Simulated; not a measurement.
# Cu2Si2Dy2, PBE: a self-consistent calculation at fixed positions

Program: an electronic-structure code (development build), plane waves with its own PAW datasets. The cell is strained, with displaced atoms. It was generated, and needn't be a real material.

## Input

Lengths are in Å, energies in eV and positions fractional. Keys for the starting density, mixing and convergence are left out.

```yaml
crystal:
  lattice:
    - [2.119069, 3.612503, 0.020305]
    - [-2.171596, 3.642829, -0.006648]
    - [0.04821, 0.014104, 7.730904]
  atoms:
    - { symbol: Cu, position: [0.341797, 0.326108, 0.251233] }
    - { symbol: Cu, position: [0.66445, 0.678547, 0.7492] }
    - { symbol: Si, position: [0.338324, 0.336453, 0.751435] }
    - { symbol: Si, position: [0.660075, 0.67069, 0.252441] }
    - { symbol: Dy, position: [0.00327, 0.994259, 0.000782] }
    - { symbol: Dy, position: [0.991862, 0.991596, 0.500337] }
kpoints:
  mp_grid: { grid: [5, 5, 3], shift: [0.5, 0.5, 0.5] }
magnetization:
  spin_polarized: false
scf:
  occupations: { method: fermi_dirac }
  lower_state_search: "off"
hamiltonian:
  pseudopotentials: { kind: paw }
  xc: pbe
basis:
  ecutwfc: 420
```

## Result

- Free energy: -35728.9935 eV per cell, -5954.8323 eV per atom (its zero depends on the PAW datasets)
- Energy extrapolated to zero smearing: -35728.1983 eV per cell
- Valence electrons: 86
- k-points at the start of the run: 38
- Spin: not polarised

Electrons near each atom are the smooth valence density's integral over a sphere (radii in Å: Cu 1.40, Si 1.40, Dy 1.40). The spheres may overlap, only waves up to 11 Å⁻¹ are summed, and the values aren't ionic charges.

| Atom | Electrons |
|---|---|
| Cu 1 | 18.63 |
| Cu 2 | 18.63 |
| Si 3 | 3.36 |
| Si 4 | 3.36 |
| Dy 5 | 17.84 |
| Dy 6 | 17.86 |

Long-wave Fourier components of the smooth valence density, as its integral over the cell times exp(-iG·r), in electrons:

| h k l | d, Å | Re | Im |
|---|---|---|---|
| 0 0 1 | 7.730 | -0.26 | -0.05 |
| 0 0 2 | 3.865 | -6.36 | -0.02 |
| 0 1 0 | 3.716 | 12.9 | 1.54 |
| 1 0 0 | 3.670 | 10.1 | 0.76 |
| 1 1 0 | 3.627 | 10.4 | 2.31 |
| 0 1 -1 | 3.361 | 24.9 | -0.53 |
| 0 1 1 | 3.338 | -24.6 | 0.08 |
| 1 0 1 | 3.332 | -23.3 | -0.49 |
| 1 0 -1 | 3.299 | 23.5 | -1.45 |
| 1 1 1 | 3.289 | 23.5 | -2.08 |
| 1 1 -1 | 3.279 | -23.1 | -0.31 |
| 0 1 -2 | 2.691 | 36.0 | 1.05 |
| 1 0 2 | 2.678 | 38.8 | -0.15 |
| 0 1 2 | 2.667 | 36.4 | 0.61 |

This state isn't known to be the ground state.
